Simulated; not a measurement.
# W4Te8, r2SCAN with spin-orbit coupling: a self-consistent calculation at fixed positions

Program: an electronic-structure code (development build), plane waves with its own PAW datasets. The cell matches entry 2310355 of the Crystallography Open Database, at 1.008 times its volume per atom.

## Input

Lengths are in Å, energies in eV and positions fractional. Keys for the starting density, mixing and convergence are left out.

```yaml
crystal:
  lattice:
    - [6.29942, 0.0, 0.0]
    - [0.0, 3.505694, 0.0]
    - [0.0, 0.0, 14.109016]
  atoms:
    - { symbol: W, position: [0.5414, 0.0, 0.9851] }
    - { symbol: W, position: [0.4586, 0.5, 0.4851] }
    - { symbol: W, position: [0.9005, 0.5, 0.0] }
    - { symbol: W, position: [0.0995, 0.0, 0.5] }
    - { symbol: Te, position: [0.2941, 0.5, 0.0965] }
    - { symbol: Te, position: [0.7059, 0.0, 0.5965] }
    - { symbol: Te, position: [0.3559, 0.0, 0.3449] }
    - { symbol: Te, position: [0.6441, 0.5, 0.8449] }
    - { symbol: Te, position: [0.8517, 0.5, 0.3893] }
    - { symbol: Te, position: [0.1483, 0.0, 0.8893] }
    - { symbol: Te, position: [0.8002, 0.0, 0.14] }
    - { symbol: Te, position: [0.1998, 0.5, 0.64] }
kpoints:
  mp_grid: { grid: [3, 5, 2], shift: [0.0, 0.5, 0.5] }
magnetization:
  noncollinear: true
  spin_orbit: true
scf:
  occupations: { method: fermi_dirac }
hamiltonian:
  pseudopotentials: { kind: paw_fr }
  xc: r2scan
basis:
  ecutwfc: 500
```

## Result

- Free energy: -97361.0679 eV per cell, -8113.4223 eV per atom (its zero depends on the PAW datasets)
- Energy extrapolated to zero smearing: -97361.0272 eV per cell
- Valence electrons: 184
- k-points at the start of the run: 6
- Spin: spinor wavefunctions, with every site's spin moment under 0.01 μB

Electrons near each atom are the smooth valence density's integral over a sphere (radii in Å: W 1.40, Te 1.40). The spheres may overlap, only waves up to 11 Å⁻¹ are summed, and the values aren't ionic charges.

| Atom | Electrons |
|---|---|
| W 1 | 12.45 |
| W 2 | 12.45 |
| W 3 | 12.46 |
| W 4 | 12.46 |
| Te 5 | 14.18 |
| Te 6 | 14.18 |
| Te 7 | 14.24 |
| Te 8 | 14.24 |
| Te 9 | 14.19 |
| Te 10 | 14.19 |
| Te 11 | 14.24 |
| Te 12 | 14.24 |

Long-wave Fourier components of the smooth valence density, as its integral over the cell times exp(-iG·r), in electrons:

| h k l | d, Å | Re | Im |
|---|---|---|---|
| 0 0 2 | 7.054 | 47.9 | 4.42 |
| 1 0 0 | 6.299 | -3.25 | 0.00 |
| 1 0 1 | 5.752 | 0.72 | 9.71 |
| 1 0 -1 | 5.752 | -0.72 | 9.71 |
| 1 0 2 | 4.699 | 1.57 | -4.62 |
| 1 0 -2 | 4.699 | 1.57 | 4.62 |
| 1 0 3 | 3.769 | -0.10 | -6.26 |
| 1 0 -3 | 3.769 | 0.10 | -6.26 |
| 0 0 4 | 3.527 | -38.0 | -6.96 |
| 0 1 1 | 3.402 | 0.37 | -6.39 |
| 0 1 -1 | 3.402 | 0.37 | 6.39 |
| 2 0 0 | 3.150 | -24.5 | 0.00 |
| 1 0 4 | 3.078 | -4.95 | 12.3 |
| 1 0 -4 | 3.078 | -4.95 | -12.3 |

This state isn't known to be the ground state.
